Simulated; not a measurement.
# SnI2, r2SCAN: a self-consistent calculation at fixed positions

Program: an electronic-structure code (development build), plane waves with its own PAW datasets. The cell is a known structure type with other elements put in, at an estimated volume. It was generated, and needn't be a real material.

## Input

Lengths are in Å, energies in eV and positions fractional. Keys for the starting density, mixing and convergence are left out.

```yaml
crystal:
  lattice:
    - [2.139109, 3.70504, 0.0]
    - [-2.139109, 3.70504, 0.0]
    - [0.0, 0.0, 6.930091]
  atoms:
    - { symbol: Sn, position: [0.0, 0.0, 0.0] }
    - { symbol: I, position: [0.3333, 0.3334, 0.25] }
    - { symbol: I, position: [0.3334, 0.3333, 0.75] }
kpoints:
  mp_grid: { grid: [5, 5, 3], shift: [0.0, 0.0, 0.5] }
magnetization:
  spin_polarized: false
scf:
  occupations: { method: fermi_dirac }
  lower_state_search: "off"
hamiltonian:
  pseudopotentials: { kind: paw }
  xc: r2scan
basis:
  ecutwfc: 500
```

## Result

- Free energy: -21095.0978 eV per cell, -7031.6993 eV per atom (its zero depends on the PAW datasets)
- Energy extrapolated to zero smearing: -21095.0977 eV per cell
- Valence electrons: 48
- k-points at the start of the run: 24
- Spin: not polarised

Electrons near each atom are the smooth valence density's integral over a sphere (radii in Å: Sn 1.40, I 1.40). The spheres may overlap, only waves up to 11 Å⁻¹ are summed, and the values aren't ionic charges.

| Atom | Electrons |
|---|---|
| Sn 1 | 12.12 |
| I 2 | 15.15 |
| I 3 | 15.15 |

Long-wave Fourier components of the smooth valence density, as its integral over the cell times exp(-iG·r), in electrons:

| h k l | d, Å | Re | Im |
|---|---|---|---|
| 0 0 1 | 6.930 | 12.2 | 0.00 |
| 1 0 0 | 3.705 | -2.40 | -20.6 |
| 0 1 0 | 3.705 | -2.40 | -20.6 |
| 1 1 0 | 3.705 | -2.39 | 20.6 |
| 0 0 2 | 3.465 | -13.6 | 0.00 |
| 0 1 1 | 3.267 | 8.69 | -0.08 |
| 0 1 -1 | 3.267 | 8.68 | -0.09 |
| 1 0 1 | 3.267 | 8.68 | -0.09 |
| 1 0 -1 | 3.267 | 8.69 | -0.08 |
| 1 1 1 | 3.267 | 8.69 | 0.08 |
| 1 1 -1 | 3.267 | 8.69 | 0.08 |
| 0 1 2 | 2.531 | 15.6 | 14.8 |
| 0 1 -2 | 2.531 | 15.6 | 14.8 |
| 1 0 2 | 2.531 | 15.6 | 14.8 |

This state isn't known to be the ground state.
